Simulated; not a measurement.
# Te4K4Na4, PBEsol: a self-consistent calculation at fixed positions

Program: an electronic-structure code (development build), plane waves with its own PAW datasets. The cell is a known structure type with other elements put in, at an estimated volume, with no exact symmetry. It was generated, and needn't be a real material.

## Input

Lengths are in Å, energies in eV and positions fractional. Keys for the starting density, mixing and convergence are left out.

```yaml
crystal:
  lattice:
    - [8.61564421, 0.02698613, 0.05959341]
    - [0.01625964, 5.16432871, -0.05062365]
    - [0.06479585, -0.09135721, 9.2125209]
  atoms:
    - { symbol: Te, position: [0.296156, 0.268861, 0.918805] }
    - { symbol: Te, position: [0.222866, 0.748613, 0.388259] }
    - { symbol: Te, position: [0.777025, 0.258509, 0.596688] }
    - { symbol: Te, position: [0.720693, 0.67959, 0.084399] }
    - { symbol: K, position: [0.023713, 0.226388, 0.18143] }
    - { symbol: K, position: [0.503049, 0.763246, 0.7146] }
    - { symbol: K, position: [0.498748, 0.256767, 0.31496] }
    - { symbol: K, position: [0.972068, 0.791745, 0.794737] }
    - { symbol: Na, position: [0.152665, 0.214701, 0.558851] }
    - { symbol: Na, position: [0.343151, 0.753102, 0.06233] }
    - { symbol: Na, position: [0.650398, 0.247372, 0.925906] }
    - { symbol: Na, position: [0.847684, 0.723183, 0.415904] }
kpoints:
  mp_grid: { grid: [2, 4, 2], shift: [0.0, 0.5, 0.5] }
magnetization:
  spin_polarized: false
scf:
  occupations: { method: fermi_dirac }
  lower_state_search: "off"
hamiltonian:
  pseudopotentials: { kind: paw }
  xc: pbesol
basis:
  ecutwfc: 420
```

## Result

- Free energy: -39584.9219 eV per cell, -3298.7435 eV per atom (its zero depends on the PAW datasets)
- Energy extrapolated to zero smearing: -39584.9219 eV per cell
- Valence electrons: 136
- k-points at the start of the run: 8
- Spin: not polarised

Electrons near each atom are the smooth valence density's integral over a sphere (radii in Å: Te 1.40, K 1.40, Na 1.40). The spheres may overlap, only waves up to 11 Å⁻¹ are summed, and the values aren't ionic charges.

| Atom | Electrons |
|---|---|
| Te 1 | 14.18 |
| Te 2 | 14.17 |
| Te 3 | 14.16 |
| Te 4 | 14.18 |
| K 5 | 7.83 |
| K 6 | 7.82 |
| K 7 | 7.82 |
| K 8 | 7.82 |
| Na 9 | 8.26 |
| Na 10 | 8.33 |
| Na 11 | 8.35 |
| Na 12 | 8.25 |

Long-wave Fourier components of the smooth valence density, as the integral over the cell of the density times exp(-iG·r), in electrons:

| h k l | d, Å | Re | Im |
|---|---|---|---|
| 0 0 1 | 9.210 | 3.15 | -1.17 |
| 1 0 0 | 8.615 | -2.09 | 0.49 |
| 1 0 1 | 6.336 | -22.2 | -2.69 |
| 1 0 -1 | 6.248 | -11.0 | 1.37 |
| 0 1 0 | 5.163 | -4.29 | -1.28 |
| 0 0 2 | 4.605 | 18.0 | 3.08 |
| 0 1 -1 | 4.543 | -19.9 | -3.99 |
| 0 1 1 | 4.466 | 10.5 | 4.93 |
| 1 1 0 | 4.442 | 3.35 | -5.01 |
| 1 -1 0 | 4.416 | 4.03 | -8.27 |
| 2 0 0 | 4.307 | -29.8 | 2.28 |
| 1 0 2 | 4.085 | 21.4 | -4.74 |
| 1 0 -2 | 4.038 | -23.9 | 3.12 |
| 1 -1 1 | 4.020 | 14.2 | 0.17 |

This state isn't known to be the ground state.
